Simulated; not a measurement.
# YCl5BrLiCs2, r2SCAN: a self-consistent calculation at fixed positions

Program: an electronic-structure code (development build), plane waves with its own PAW datasets. The cell is a crystal's, with a point defect. It was generated, and needn't be a real material.

## Input

Lengths are in Å, energies in eV and positions fractional. Keys for the starting density, mixing and convergence are left out.

```yaml
crystal:
  lattice:
    - [0.003503, 5.286713, 5.159951]
    - [5.117909, 0.045497, 5.117956]
    - [5.137396, 5.264205, 0.026011]
  atoms:
    - { symbol: "Y", position: [0.005722, 0.998828, 0.995176] }
    - { symbol: Cl, position: [0.753565, 0.249518, 0.252624] }
    - { symbol: Cl, position: [0.251333, 0.75888, 0.237208] }
    - { symbol: Cl, position: [0.24481, 0.749561, 0.756987] }
    - { symbol: Cl, position: [0.745604, 0.248201, 0.750136] }
    - { symbol: Br, position: [0.251804, 0.247128, 0.748535] }
    - { symbol: Cl, position: [0.753196, 0.7501, 0.24642] }
    - { symbol: Li, position: [0.498333, 0.495466, 0.501267] }
    - { symbol: Cs, position: [0.244549, 0.252208, 0.25316] }
    - { symbol: Cs, position: [0.74452, 0.752117, 0.75062] }
kpoints:
  mp_grid: { grid: [3, 3, 3], shift: [0.0, 0.0, 0.5] }
magnetization:
  spin_polarized: false
scf:
  occupations: { method: fermi_dirac, width: 0.0305 }
  lower_state_search: "off"
hamiltonian:
  pseudopotentials: { kind: paw }
  xc: r2scan
total_charge: -1
basis:
  ecutwfc: 500
```

## Result

- Free energy: -23662.0192 eV per cell, -2366.2019 eV per atom (its zero depends on the PAW datasets)
- Energy extrapolated to zero smearing: -23662.0107 eV per cell
- Valence electrons: 75
- k-points at the start of the run: 14
- Spin: not polarised

Electrons near each atom are the smooth valence density's integral over a sphere (radii in Å: Y 1.40, Cl 1.28, Br 1.40, Li 1.40, Cs 1.40). The spheres may overlap, only waves up to 11 Å⁻¹ are summed, and the values aren't ionic charges.

| Atom | Electrons |
|---|---|
| Y 1 | 9.21 |
| Cl 2 | 6.31 |
| Cl 3 | 6.31 |
| Cl 4 | 6.33 |
| Cl 5 | 6.30 |
| Br 6 | 6.29 |
| Cl 7 | 6.31 |
| Li 8 | 2.62 |
| Cs 9 | 6.71 |
| Cs 10 | 6.71 |

Long-wave Fourier components of the smooth valence density, as its integral over the cell times exp(-iG·r), in electrons:

| h k l | d, Å | Re | Im |
|---|---|---|---|
| 1 1 1 | 5.995 | 6.20 | 0.23 |
| 1 0 0 | 5.990 | 6.47 | -0.03 |
| 0 0 1 | 5.956 | 6.93 | 0.01 |
| 0 1 0 | 5.926 | 6.79 | 0.27 |
| 1 0 1 | 5.252 | 9.63 | -1.17 |
| 0 1 1 | 5.126 | 9.59 | 1.44 |
| 1 1 0 | 5.126 | 10.3 | -0.37 |
| 2 1 1 | 3.693 | 8.37 | -0.21 |
| 1 1 2 | 3.677 | 7.26 | 0.31 |
| 1 -1 0 | 3.660 | 7.19 | -0.45 |
| 0 1 -1 | 3.644 | 8.27 | 0.84 |
| 1 0 -1 | 3.630 | 8.19 | -0.34 |
| 1 2 1 | 3.619 | 8.19 | 0.22 |
| 2 1 2 | 3.167 | 3.43 | 0.53 |

This state isn't known to be the ground state.
